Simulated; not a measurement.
# In4Sr2As4Cl2N2Zr2, a composed functional: a self-consistent calculation at fixed positions

Program: an electronic-structure code (development build), plane waves with its own PAW datasets. The cell is a stack of two films. It was generated, and needn't be a real material.

## Input

Lengths are in Å, energies in eV and positions fractional. Keys for the starting density, mixing and convergence are left out.

```yaml
crystal:
  lattice:
    - [3.984056, -0.096311, 0.04901]
    - [2.075434, -3.426095, 0.034825]
    - [0.367481, -0.089354, 29.734471]
  atoms:
    - { symbol: In, position: [0.018426, 0.429792, 0.661439] }
    - { symbol: In, position: [0.333313, 0.768289, 0.3015] }
    - { symbol: In, position: [0.006129, 0.428827, 0.05173] }
    - { symbol: In, position: [0.334275, 0.773583, 0.419769] }
    - { symbol: Sr, position: [0.732899, 0.099916, 0.539377] }
    - { symbol: Sr, position: [0.692699, 0.082721, 0.18378] }
    - { symbol: As, position: [0.98536, 0.477709, 0.257029] }
    - { symbol: As, position: [0.300094, 0.811007, 0.622124] }
    - { symbol: As, position: [0.049471, 0.421649, 0.46109] }
    - { symbol: As, position: [0.323562, 0.780322, 0.106808] }
    - { symbol: Cl, position: [0.161739, 0.262521, 0.842963] }
    - { symbol: Cl, position: [0.509621, 0.612704, 0.751731] }
    - { symbol: "N", position: [0.865821, 0.888849, 0.959345] }
    - { symbol: "N", position: [0.509701, 0.585615, 0.900292] }
    - { symbol: Zr, position: [0.925248, 0.873714, 0.895515] }
    - { symbol: Zr, position: [0.576114, 0.547395, 0.964806] }
kpoints:
  mp_grid: { grid: [5, 5, 1], shift: [0.0, 0.0, 0.5] }
magnetization:
  spin_polarized: false
scf:
  occupations: { method: fermi_dirac }
  lower_state_search: "off"
hamiltonian:
  pseudopotentials: { kind: paw }
  xc: { exchange: { slater: 0.58, b88: 0.42 }, correlation: pbe }
basis:
  ecutwfc: 420
```

## Result

- Free energy: -59131.0243 eV per cell, -3695.6890 eV per atom (its zero depends on the PAW datasets)
- Energy extrapolated to zero smearing: -59130.9492 eV per cell
- Valence electrons: 180
- k-points at the start of the run: 13
- Spin: not polarised

Electrons near each atom are the smooth valence density's integral over a sphere (radii in Å: In 1.40, Sr 1.40, As 1.40, Cl 1.28, N 1.02, Zr 1.40). The spheres may overlap, only waves up to 11 Å⁻¹ are summed, and the values aren't ionic charges.

| Atom | Electrons |
|---|---|
| In 1 | 11.46 |
| In 2 | 11.46 |
| In 3 | 11.44 |
| In 4 | 11.51 |
| Sr 5 | 8.03 |
| Sr 6 | 8.07 |
| As 7 | 14.19 |
| As 8 | 14.23 |
| As 9 | 14.19 |
| As 10 | 13.96 |
| Cl 11 | 6.19 |
| Cl 12 | 5.98 |
| N 13 | 4.98 |
| N 14 | 5.02 |
| Zr 15 | 10.60 |
| Zr 16 | 10.39 |

Long-wave Fourier components of the smooth valence density, as its integral over the cell times exp(-iG·r), in electrons:

| h k l | d, Å | Re | Im |
|---|---|---|---|
| 0 0 1 | 29.727 | 4.01 | -8.89 |
| 0 0 2 | 14.864 | 14.9 | -3.45 |
| 0 0 3 | 9.909 | 7.45 | 16.5 |
| 0 0 4 | 7.432 | -8.56 | 15.7 |
| 0 0 5 | 5.946 | -19.4 | -35.4 |
| 0 0 6 | 4.955 | -22.6 | 33.2 |
| 0 0 7 | 4.247 | 1.28 | -2.87 |
| 0 0 8 | 3.716 | 0.17 | -8.86 |
| 1 1 0 | 3.504 | 6.38 | -26.3 |
| 1 1 1 | 3.489 | 2.75 | 9.40 |
| 1 1 -1 | 3.470 | 8.29 | 1.49 |
| 1 1 2 | 3.429 | -0.43 | 3.22 |
| 1 1 -2 | 3.392 | 10.4 | 2.43 |
| 0 1 0 | 3.375 | -23.6 | 27.4 |

This state isn't known to be the ground state.
